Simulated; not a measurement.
# O8F8Sb8, a composed functional: a self-consistent calculation at fixed positions

Program: an electronic-structure code (development build), plane waves with its own PAW datasets. The cell is strained, with displaced atoms. It was generated, and needn't be a real material.

## Input

Lengths are in Å, energies in eV and positions fractional. Keys for the starting density, mixing and convergence are left out.

```yaml
crystal:
  lattice:
    - [8.702753, 4.02268, 0.016447]
    - [0.011905, 8.019589, -0.004691]
    - [0.011613, -0.003137, 5.369914]
  atoms:
    - { symbol: O, position: [0.053058, 0.335003, 0.05675] }
    - { symbol: O, position: [0.056479, 0.841901, 0.078155] }
    - { symbol: O, position: [0.430953, 0.40203, 0.597791] }
    - { symbol: O, position: [0.460504, 0.91295, 0.557312] }
    - { symbol: O, position: [0.569255, 0.088655, 0.411855] }
    - { symbol: O, position: [0.559627, 0.594831, 0.414187] }
    - { symbol: O, position: [0.943363, 0.14916, 0.897682] }
    - { symbol: O, position: [0.957301, 0.661252, 0.87849] }
    - { symbol: F, position: [0.274184, 0.482159, 0.040325] }
    - { symbol: F, position: [0.258715, 0.980639, 0.03625] }
    - { symbol: F, position: [0.232455, 0.261366, 0.549594] }
    - { symbol: F, position: [0.222815, 0.757965, 0.537403] }
    - { symbol: F, position: [0.791461, 0.210986, 0.410522] }
    - { symbol: F, position: [0.766669, 0.730096, 0.483146] }
    - { symbol: F, position: [0.734689, 0.026228, 0.939255] }
    - { symbol: F, position: [0.730085, 0.520545, 0.945449] }
    - { symbol: Sb, position: [0.065982, 0.095238, 0.178402] }
    - { symbol: Sb, position: [0.051885, 0.607576, 0.241423] }
    - { symbol: Sb, position: [0.418531, 0.148796, 0.707506] }
    - { symbol: Sb, position: [0.442537, 0.647583, 0.697492] }
    - { symbol: Sb, position: [0.574401, 0.338363, 0.254281] }
    - { symbol: Sb, position: [0.573873, 0.831042, 0.235931] }
    - { symbol: Sb, position: [0.93603, 0.393934, 0.777669] }
    - { symbol: Sb, position: [0.919805, 0.916262, 0.786083] }
kpoints:
  mp_grid: { grid: [2, 3, 4], shift: [0.0, 0.0, 0.5] }
magnetization:
  spin_polarized: false
scf:
  occupations: { method: fermi_dirac }
  lower_state_search: "off"
hamiltonian:
  pseudopotentials: { kind: paw }
  xc:
    exchange: { pbe: { weight: 1.0, kappa: 0.855, mu: 0.1274 } }
    correlation: pbe
basis:
  ecutwfc: 420
```

## Result

- Free energy: -62089.7842 eV per cell, -2587.0743 eV per atom (its zero depends on the PAW datasets)
- Energy extrapolated to zero smearing: -62089.7842 eV per cell
- Valence electrons: 224
- k-points at the start of the run: 12
- Spin: not polarised

Electrons near each atom are the smooth valence density's integral over a sphere (radii in Å: O 0.95, F 0.96, Sb 1.40). The spheres may overlap, only waves up to 11 Å⁻¹ are summed, and the values aren't ionic charges.

| Atom | Electrons |
|---|---|
| O 1 | 5.88 |
| O 2 | 5.78 |
| O 3 | 5.66 |
| O 4 | 5.80 |
| O 5 | 5.67 |
| O 6 | 5.82 |
| O 7 | 5.91 |
| O 8 | 5.72 |
| F 9 | 6.63 |
| F 10 | 6.77 |
| F 11 | 6.77 |
| F 12 | 6.66 |
| F 13 | 6.67 |
| F 14 | 6.65 |
| F 15 | 6.79 |
| F 16 | 6.70 |
| Sb 17 | 13.97 |
| Sb 18 | 12.91 |
| Sb 19 | 13.67 |
| Sb 20 | 13.45 |
| Sb 21 | 12.97 |
| Sb 22 | 13.05 |
| Sb 23 | 13.62 |
| Sb 24 | 13.86 |

Long-wave Fourier components of the smooth valence density, as its integral over the cell times exp(-iG·r), in electrons:

| h k l | d, Å | Re | Im |
|---|---|---|---|
| 1 0 0 | 8.697 | 2.83 | 2.98 |
| 1 1 0 | 7.291 | 0.70 | -0.74 |
| 0 1 0 | 7.274 | 2.60 | -0.50 |
| 0 0 1 | 5.370 | 3.84 | 2.72 |
| 2 1 0 | 4.705 | 2.78 | 2.88 |
| 1 -1 0 | 4.692 | 4.49 | 3.05 |
| 1 0 1 | 4.578 | 43.9 | 4.30 |
| 1 0 -1 | 4.560 | 39.7 | -1.14 |
| 2 0 0 | 4.348 | 41.4 | 0.68 |
| 0 1 -1 | 4.326 | 2.67 | -3.41 |
| 1 1 1 | 4.325 | 4.79 | -7.78 |
| 1 1 -1 | 4.322 | 4.90 | 0.08 |
| 0 1 1 | 4.314 | 5.83 | -4.11 |
| 1 2 0 | 4.010 | -2.08 | 0.05 |

This state isn't known to be the ground state.
